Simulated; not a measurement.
# HBe, r2SCAN: a self-consistent calculation at fixed positions

Program: an electronic-structure code (development build), plane waves with its own PAW datasets. The system is an isolated atom, molecule or cluster in a periodic box.

## Input

Lengths are in Å, energies in eV and positions fractional. Keys for the starting density, mixing and convergence are left out.

```yaml
crystal:
  lattice:
    - [9.834031, 0.0, 0.0]
    - [0.0, 9.363103, 0.0]
    - [0.0, 0.0, 8.587861]
  atoms:
    - { symbol: H, position: [0.447711152, 0.454109295, 0.515638074], spin: 0.5 }
    - { symbol: Be, position: [0.552288848, 0.545890705, 0.484361926], spin: 0.5 }
kpoints:
  mp_grid: { grid: [1, 1, 1], shift: [0.0, 0.0, 0.0] }
magnetization:
  spin_polarized: true
scf:
  occupations: { method: fermi_dirac, width: 0.0285 }
hamiltonian:
  pseudopotentials: { kind: paw }
  xc: r2scan
basis:
  ecutwfc: 500
```

## Result

- Free energy: -105.7621 eV per cell, -52.8811 eV per atom (its zero depends on the PAW datasets)
- Energy extrapolated to zero smearing: -105.7621 eV per cell
- Valence electrons: 3
- k-points at the start of the run: 1
- Spin: collinear
- Total spin moment of the cell: about 1.0 μB

Electrons near each atom are the smooth valence density's integral over a sphere (radii in Å: H 0.66, Be 1.31). The spheres may overlap, only waves up to 11 Å⁻¹ are summed, and the values aren't ionic charges. The spin moments are the program's own, from other spheres that don't overlap.

| Atom | Electrons | Spin moment, μB |
|---|---|---|
| H 1 | 0.70 | 0.06 |
| Be 2 | 1.42 | 0.06 |

Long-wave Fourier components of the smooth valence density, as its integral over the cell times exp(-iG·r), in electrons:

| h k l | d, Å | Re | Im |
|---|---|---|---|
| 1 0 0 | 9.834 | -2.52 | 0.20 |
| 0 1 0 | 9.363 | -2.55 | 0.18 |
| 0 0 1 | 8.588 | -2.64 | -0.06 |
| 1 1 0 | 6.781 | 1.85 | -0.17 |
| 1 -1 0 | 6.781 | 2.48 | -0.02 |
| 1 0 1 | 6.468 | 2.35 | -0.10 |
| 1 0 -1 | 6.468 | 2.13 | -0.16 |
| 0 1 1 | 6.329 | 2.36 | -0.08 |
| 0 1 -1 | 6.329 | 2.17 | -0.14 |
| 1 1 1 | 5.322 | -1.83 | 0.10 |
| 1 1 -1 | 5.322 | -1.50 | 0.06 |
| 1 -1 1 | 5.322 | -2.22 | -0.02 |
| 1 -1 -1 | 5.322 | -2.20 | 0.04 |
| 2 0 0 | 4.917 | 1.54 | -0.05 |

This state isn't known to be the ground state.
